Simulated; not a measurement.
# Mo2Pt6, a composed functional: a self-consistent calculation at fixed positions

Program: an electronic-structure code (development build), plane waves with its own PAW datasets. The cell is a known structure type with other elements put in, then strained and with its atoms displaced. It was generated, and needn't be a real material.

## Input

Lengths are in Å, energies in eV and positions fractional. Keys for the starting density, mixing and convergence are left out.

```yaml
crystal:
  lattice:
    - [2.794496, 4.737026, -0.003302]
    - [-2.797652, 4.738848, -0.044246]
    - [0.032645, -0.021887, 4.364997]
  atoms:
    - { symbol: Mo, position: [0.32119, 0.324629, 0.249406] }
    - { symbol: Mo, position: [0.665011, 0.662204, 0.735432] }
    - { symbol: Pt, position: [0.807266, 0.834317, 0.232447] }
    - { symbol: Pt, position: [0.168551, 0.656144, 0.768604] }
    - { symbol: Pt, position: [0.356354, 0.809308, 0.269863] }
    - { symbol: Pt, position: [0.163112, 0.161977, 0.712313] }
    - { symbol: Pt, position: [0.857403, 0.309745, 0.26706] }
    - { symbol: Pt, position: [0.686009, 0.147057, 0.762782] }
kpoints:
  mp_grid: { grid: [4, 4, 4], shift: [0.0, 0.5, 0.0] }
magnetization:
  spin_polarized: false
scf:
  occupations: { method: fermi_dirac }
  lower_state_search: "off"
hamiltonian:
  pseudopotentials: { kind: paw }
  xc: { exchange: r2scan, correlation: pbe }
basis:
  ecutwfc: 500
```

## Result

- Free energy: -85143.7972 eV per cell, -10642.9747 eV per atom (its zero depends on the PAW datasets)
- Energy extrapolated to zero smearing: -85143.6791 eV per cell
- Valence electrons: 136
- k-points at the start of the run: 32
- Spin: not polarised

Electrons near each atom are the smooth valence density's integral over a sphere (radii in Å: Mo 1.40, Pt 1.40). The spheres may overlap, only waves up to 11 Å⁻¹ are summed, and the values aren't ionic charges.

| Atom | Electrons |
|---|---|
| Mo 1 | 12.79 |
| Mo 2 | 12.85 |
| Pt 3 | 17.42 |
| Pt 4 | 17.32 |
| Pt 5 | 17.43 |
| Pt 6 | 17.48 |
| Pt 7 | 17.43 |
| Pt 8 | 17.36 |

Long-wave Fourier components of the smooth valence density, as its integral over the cell times exp(-iG·r), in electrons:

| h k l | d, Å | Re | Im |
|---|---|---|---|
| 0 1 0 | 4.817 | 5.09 | 0.24 |
| 1 0 0 | 4.814 | 4.00 | 1.40 |
| 1 1 0 | 4.738 | 1.02 | -2.22 |
| 0 0 1 | 4.364 | -3.14 | -0.29 |
| 0 1 -1 | 3.263 | -5.52 | 2.84 |
| 1 0 1 | 3.246 | 5.13 | 4.91 |
| 1 1 -1 | 3.226 | 7.95 | 5.69 |
| 1 0 -1 | 3.221 | -5.47 | 0.47 |
| 0 1 1 | 3.206 | 4.16 | 3.03 |
| 1 1 1 | 3.194 | -6.92 | 11.1 |
| 1 -1 0 | 2.796 | -5.07 | 10.9 |
| 1 2 0 | 2.751 | -6.10 | -0.39 |
| 2 1 0 | 2.749 | -5.65 | -0.66 |
| 0 2 0 | 2.408 | -32.1 | -5.19 |

This state isn't known to be the ground state.
